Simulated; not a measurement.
# Ba2Ti2O6, r2SCAN +U: a self-consistent calculation at fixed positions

Program: an electronic-structure code (development build), plane waves with its own PAW datasets. The cell matches entry 9014273 of the Crystallography Open Database, at 0.977 times its volume per atom.

## Input

Lengths are in Å, energies in eV and positions fractional. Keys for the starting density, mixing and convergence are left out.

```yaml
crystal:
  lattice:
    - [3.95497869, 3.95497869, 0.0]
    - [0.0, 3.95497869, 3.99466738]
    - [3.95497869, 0.0, 3.99466738]
  atoms:
    - { symbol: Ba, position: [0.0, 0.0, 0.0] }
    - { symbol: Ba, position: [0.5, 0.5, 0.5] }
    - { symbol: Ti, position: [0.3675, 0.1325, 0.1325], spin: 1.0 }
    - { symbol: Ti, position: [0.8675, 0.6325, 0.6325], spin: 1.0 }
    - { symbol: O, position: [0.0115, 0.4885, 0.4885] }
    - { symbol: O, position: [0.5115, 0.9885, 0.9885] }
    - { symbol: O, position: [0.132, 0.868, 0.368] }
    - { symbol: O, position: [0.632, 0.368, 0.868] }
    - { symbol: O, position: [0.132, 0.368, 0.868] }
    - { symbol: O, position: [0.632, 0.868, 0.368] }
kpoints:
  mp_grid: { grid: [4, 4, 4], shift: [0.0, 0.5, 0.5] }
magnetization:
  spin_polarized: true
scf:
  occupations: { method: fermi_dirac }
hamiltonian:
  pseudopotentials: { kind: paw }
  xc: r2scan
  hubbard:
    projectors: all-electron-ortho-atomic
    sites: [{ species: Ti, l: d, u_eff: 3.47 }]
total_charge: 1
basis:
  ecutwfc: 500
```

## Result

- Free energy: -20333.3890 eV per cell, -2033.3389 eV per atom (its zero depends on the PAW datasets)
- Energy extrapolated to zero smearing: -20333.3120 eV per cell
- Valence electrons: 79
- k-points at the start of the run: 11
- Spin: collinear
- Total spin moment of the cell: about -0.9 μB

Electrons near each atom are the smooth valence density's integral over a sphere (radii in Å: Ba 1.40, Ti 1.40, O 0.95). The spheres may overlap, only waves up to 11 Å⁻¹ are summed, and the values aren't ionic charges. The spin moments are the program's own, from other spheres that don't overlap.

| Atom | Electrons | Spin moment, μB |
|---|---|---|
| Ba 1 | 7.92 | -0.05 |
| Ba 2 | 7.92 | -0.05 |
| Ti 3 | 15.49 | 0.00 |
| Ti 4 | 15.49 | 0.00 |
| O 5 | 7.42 | 0.00 |
| O 6 | 7.42 | 0.00 |
| O 7 | 5.89 | -0.19 |
| O 8 | 5.89 | -0.19 |
| O 9 | 5.89 | -0.19 |
| O 10 | 5.89 | -0.19 |

Long-wave Fourier components of the smooth valence density, as its integral over the cell times exp(-iG·r), in electrons:

| h k l | d, Å | Re | Im |
|---|---|---|---|
| 0 1 1 | 3.995 | 20.8 | -36.7 |
| 1 0 1 | 3.955 | -17.0 | 0.00 |
| 1 1 0 | 3.955 | -17.0 | 0.00 |
| 1 0 -1 | 2.811 | -0.89 | -12.8 |
| 1 1 2 | 2.811 | -0.89 | 12.8 |
| 1 -1 0 | 2.811 | -0.89 | -12.8 |
| 1 2 1 | 2.811 | -0.89 | 12.8 |
| 0 1 -1 | 2.797 | 11.2 | 0.00 |
| 2 1 1 | 2.797 | 11.2 | 0.00 |
| 0 0 2 | 2.291 | 8.19 | 4.03 |
| 0 2 0 | 2.291 | 8.19 | 4.03 |
| 2 0 0 | 2.291 | 8.19 | -4.03 |
| 2 2 2 | 2.291 | 8.19 | 4.03 |
| 0 2 2 | 1.997 | -13.7 | 1.79 |

This state isn't known to be the ground state.
